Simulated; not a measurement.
# K2F8Br2, r2SCAN: a self-consistent calculation at fixed positions

Program: an electronic-structure code (development build), plane waves with its own PAW datasets. The cell is a slab in vacuum. It was generated, and needn't be a real material.

## Input

Lengths are in Å, energies in eV and positions fractional. Keys for the starting density, mixing and convergence are left out.

```yaml
crystal:
  lattice:
    - [7.149808, 0.0, 0.0]
    - [2.727318, -5.625387, 0.0]
    - [0.0, 0.0, 21.72278834]
  atoms:
    - { symbol: K, position: [0.924072, 0.038098, 0.59392032] }
    - { symbol: K, position: [0.65344, 0.679326, 0.46368375] }
    - { symbol: F, position: [0.967151, 0.184346, 0.47264377] }
    - { symbol: F, position: [0.213219, 0.265189, 0.60870585] }
    - { symbol: F, position: [0.845006, 0.925274, 0.39129415] }
    - { symbol: F, position: [0.027801, 0.632468, 0.51670059] }
    - { symbol: F, position: [0.413018, 0.46612, 0.45644011] }
    - { symbol: F, position: [0.620414, 0.526592, 0.58025777] }
    - { symbol: F, position: [0.54662, 0.10576, 0.53367751] }
    - { symbol: F, position: [0.329826, 0.930496, 0.41117422] }
    - { symbol: Br, position: [0.067103, 0.966757, 0.39805279] }
    - { symbol: Br, position: [0.315662, 0.309493, 0.51684125] }
kpoints:
  mp_grid: { grid: [3, 3, 1], shift: [0.0, 0.5, 0.0] }
magnetization:
  spin_polarized: false
scf:
  occupations: { method: gaussian, width: 0.0856 }
  lower_state_search: "off"
hamiltonian:
  pseudopotentials: { kind: paw }
  xc: r2scan
efield:
  axis: 3
  dipole_correction: true
basis:
  ecutwfc: 500
```

## Result

- Free energy: -15140.5917 eV per cell, -1261.7160 eV per atom (its zero depends on the PAW datasets)
- Energy extrapolated to zero smearing: -15140.5643 eV per cell
- Valence electrons: 88
- k-points at the start of the run: 5
- Spin: not polarised

Electrons near each atom are the smooth valence density's integral over a sphere (radii in Å: K 1.40, F 0.96, Br 1.40). The spheres may overlap, only waves up to 11 Å⁻¹ are summed, and the values aren't ionic charges.

| Atom | Electrons |
|---|---|
| K 1 | 7.77 |
| K 2 | 7.83 |
| F 3 | 6.59 |
| F 4 | 6.58 |
| F 5 | 6.77 |
| F 6 | 6.65 |
| F 7 | 6.65 |
| F 8 | 6.57 |
| F 9 | 6.84 |
| F 10 | 6.75 |
| Br 11 | 6.86 |
| Br 12 | 6.88 |

Long-wave Fourier components of the smooth valence density, as its integral over the cell times exp(-iG·r), in electrons:

| h k l | d, Å | Re | Im |
|---|---|---|---|
| 0 0 1 | 21.723 | -78.5 | -1.56 |
| 0 0 2 | 10.861 | 53.9 | 2.54 |
| 0 0 3 | 7.241 | -23.8 | -2.83 |
| 1 0 0 | 6.434 | 3.34 | -1.19 |
| 1 0 1 | 6.169 | -1.54 | -0.06 |
| 1 0 -1 | 6.169 | -1.50 | 1.63 |
| 0 1 0 | 5.625 | 8.15 | -5.00 |
| 1 1 0 | 5.621 | 3.95 | 1.66 |
| 1 0 2 | 5.535 | -1.95 | 1.19 |
| 1 0 -2 | 5.535 | -3.52 | -0.83 |
| 0 1 1 | 5.446 | 4.45 | -2.72 |
| 0 1 -1 | 5.446 | -14.3 | 11.7 |
| 1 1 1 | 5.442 | -3.50 | -6.14 |
| 1 1 -1 | 5.442 | -1.77 | 2.33 |

This state isn't known to be the ground state.
